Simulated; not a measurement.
# RuEr, PBE: a self-consistent calculation at fixed positions

Program: an electronic-structure code (development build), plane waves with its own PAW datasets. The cell is a known structure type with other elements put in, then strained and with its atoms displaced. It was generated, and needn't be a real material.

## Input

Lengths are in Å, energies in eV and positions fractional. Keys for the starting density, mixing and convergence are left out.

```yaml
crystal:
  lattice:
    - [3.626079, 0.036434, 0.025054]
    - [0.036434, 3.555179, -0.050215]
    - [0.025054, -0.050215, 3.620272]
  atoms:
    - { symbol: Ru, position: [0.009246, 0.037126, 0.054495], spin: 2, spin_axis: [-0.59153, 0.78126, -0.19928] }
    - { symbol: Er, position: [0.520756, 0.57569, 0.494353], spin: 3, spin_axis: [0.78163, 0.60956, -0.13226] }
kpoints:
  mp_grid: { grid: [5, 5, 5], shift: [0.5, 0.0, 0.5] }
magnetization:
  noncollinear: true
  spin_orbit: false
scf:
  occupations: { method: fermi_dirac }
hamiltonian:
  pseudopotentials: { kind: paw }
  xc: pbe
basis:
  ecutwfc: 420
```

## Result

- Free energy: -17965.7550 eV per cell, -8982.8775 eV per atom (its zero depends on the PAW datasets)
- Energy extrapolated to zero smearing: -17965.6840 eV per cell
- Valence electrons: 38
- k-points at the start of the run: 63
- Spin: spinor wavefunctions
- Total spin moment of the cell: about (2.1, 2.2, -0.5) μB

Electrons near each atom are the smooth valence density's integral over a sphere (radii in Å: Ru 1.40, Er 1.40). The spheres may overlap, only waves up to 11 Å⁻¹ are summed, and the values aren't ionic charges. The spin moments are the program's own, under a smooth weight round each atom that overlaps its neighbours', so an atom can show some of a neighbour's spin and they needn't add up to the total.

| Atom | Electrons | Spin moment (x, y, z), μB |
|---|---|---|
| Ru 1 | 14.87 | 0.18, 0.19, -0.04 |
| Er 2 | 19.90 | 1.79, 1.87, -0.42 |

Long-wave Fourier components of the smooth valence density, as its integral over the cell times exp(-iG·r), in electrons:

| h k l | d, Å | Re | Im |
|---|---|---|---|
| 1 0 0 | 3.625 | -4.74 | 1.45 |
| 0 0 1 | 3.619 | -5.51 | -4.38 |
| 0 1 0 | 3.554 | -3.39 | 4.76 |
| 1 0 1 | 2.580 | 20.5 | -4.45 |
| 0 1 -1 | 2.572 | 19.4 | -5.40 |
| 1 1 0 | 2.564 | 18.4 | -9.68 |
| 1 0 -1 | 2.543 | 20.4 | 0.17 |
| 1 -1 0 | 2.512 | 19.8 | 5.68 |
| 0 1 1 | 2.501 | 18.1 | -9.71 |
| 1 1 -1 | 2.103 | -2.40 | 6.76 |
| 1 -1 1 | 2.093 | -3.84 | -5.01 |
| 1 1 1 | 2.082 | -4.01 | 2.11 |
| 1 -1 -1 | 2.035 | -4.75 | -0.24 |
| 2 0 0 | 1.813 | 13.4 | -2.87 |

This state isn't known to be the ground state. An open f shell has many self-consistent states, and a run often ends in a higher one.
